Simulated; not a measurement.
# TbYb2NiO5, a composed functional +U: a self-consistent calculation at fixed positions

Program: an electronic-structure code (development build), plane waves with its own PAW datasets. The cell is a known structure type with other elements put in, then strained and with its atoms displaced. It was generated, and needn't be a real material.

## Input

Lengths are in Å, energies in eV and positions fractional. Keys for the starting density, mixing and convergence are left out.

```yaml
crystal:
  lattice:
    - [0.006025, 5.678071, -0.026752]
    - [3.670362, 0.003954, 0.020832]
    - [1.807487, 2.86689, -5.39668]
  atoms:
    - { symbol: Tb, position: [0.50126, 0.461411, 0.985792] }
    - { symbol: Yb, position: [0.192903, 0.665253, 0.633267] }
    - { symbol: Yb, position: [0.824402, 0.31337, 0.387336] }
    - { symbol: Ni, position: [0.957101, 0.009697, 0.063518] }
    - { symbol: O, position: [0.38593, 0.158561, 0.713278] }
    - { symbol: O, position: [0.933952, 0.20411, 0.659055] }
    - { symbol: O, position: [0.580971, 0.802212, 0.286532] }
    - { symbol: O, position: [0.104936, 0.874572, 0.301055] }
    - { symbol: O, position: [0.035143, 0.533298, 0.003441] }
kpoints:
  mp_grid: { grid: [4, 5, 4], shift: [0.0, 0.0, 0.0] }
magnetization:
  spin_polarized: false
scf:
  occupations: { method: fermi_dirac, width: 0.011 }
hamiltonian:
  pseudopotentials: { kind: paw }
  xc: { exchange: { rpbe: 0.65, b88: 0.35 }, correlation: lda }
  hubbard:
    projectors: all-electron-ortho-atomic
    sites:
      - { species: Ni, l: d, u_eff: 3.41 }
      - { species: Tb, l: f, u_eff: 6.07 }
      - { species: Yb, l: f, u_eff: 4.58 }
basis:
  ecutwfc: 420
```

## Result

- Free energy: -46586.2039 eV per cell, -5176.2449 eV per atom (its zero depends on the PAW datasets)
- Energy extrapolated to zero smearing: -46586.2012 eV per cell
- Valence electrons: 115
- k-points at the start of the run: 42
- Spin: not polarised

Electrons near each atom are the smooth valence density's integral over a sphere (radii in Å: Tb 1.40, Yb 1.40, Ni 1.38, O 0.95). The spheres may overlap, only waves up to 11 Å⁻¹ are summed, and the values aren't ionic charges.

| Atom | Electrons |
|---|---|
| Tb 1 | 16.56 |
| Yb 2 | 22.56 |
| Yb 3 | 22.68 |
| Ni 4 | 18.46 |
| O 5 | 5.70 |
| O 6 | 5.76 |
| O 7 | 5.70 |
| O 8 | 5.72 |
| O 9 | 5.91 |

Eigenvalues of the Hubbard occupation matrices (for one spin):

- Tb 1 4f: 0.01 0.01 0.15 1.00 1.00 1.00 1.00
- Yb 2 4f: 0.79 0.98 0.99 0.99 0.99 1.00 1.00
- Yb 3 4f: 0.84 0.97 0.99 0.99 1.00 1.00 1.00
- Ni 4 3d: 0.53 0.83 0.96 0.98 0.99

Long-wave Fourier components of the smooth valence density, as its integral over the cell times exp(-iG·r), in electrons:

| h k l | d, Å | Re | Im |
|---|---|---|---|
| 0 0 1 | 5.393 | -1.12 | -3.71 |
| 1 0 1 | 5.044 | 19.4 | -5.53 |
| 1 0 0 | 5.005 | 22.5 | 0.17 |
| 0 1 0 | 3.487 | -9.52 | -4.86 |
| 0 1 1 | 3.463 | -1.48 | -9.12 |
| 1 1 1 | 3.085 | -15.0 | 4.24 |
| 1 -1 0 | 3.079 | -12.1 | 5.65 |
| 1 0 2 | 3.051 | -22.0 | -4.30 |
| 1 0 -1 | 3.025 | -29.9 | 7.79 |
| 2 0 1 | 2.839 | 42.1 | -5.54 |
| 0 0 2 | 2.697 | 11.6 | -8.94 |
| 1 -1 1 | 2.691 | 40.2 | -8.32 |
| 1 1 0 | 2.683 | 38.6 | 2.77 |
| 1 1 2 | 2.673 | 41.0 | -0.94 |

This state isn't known to be the ground state.
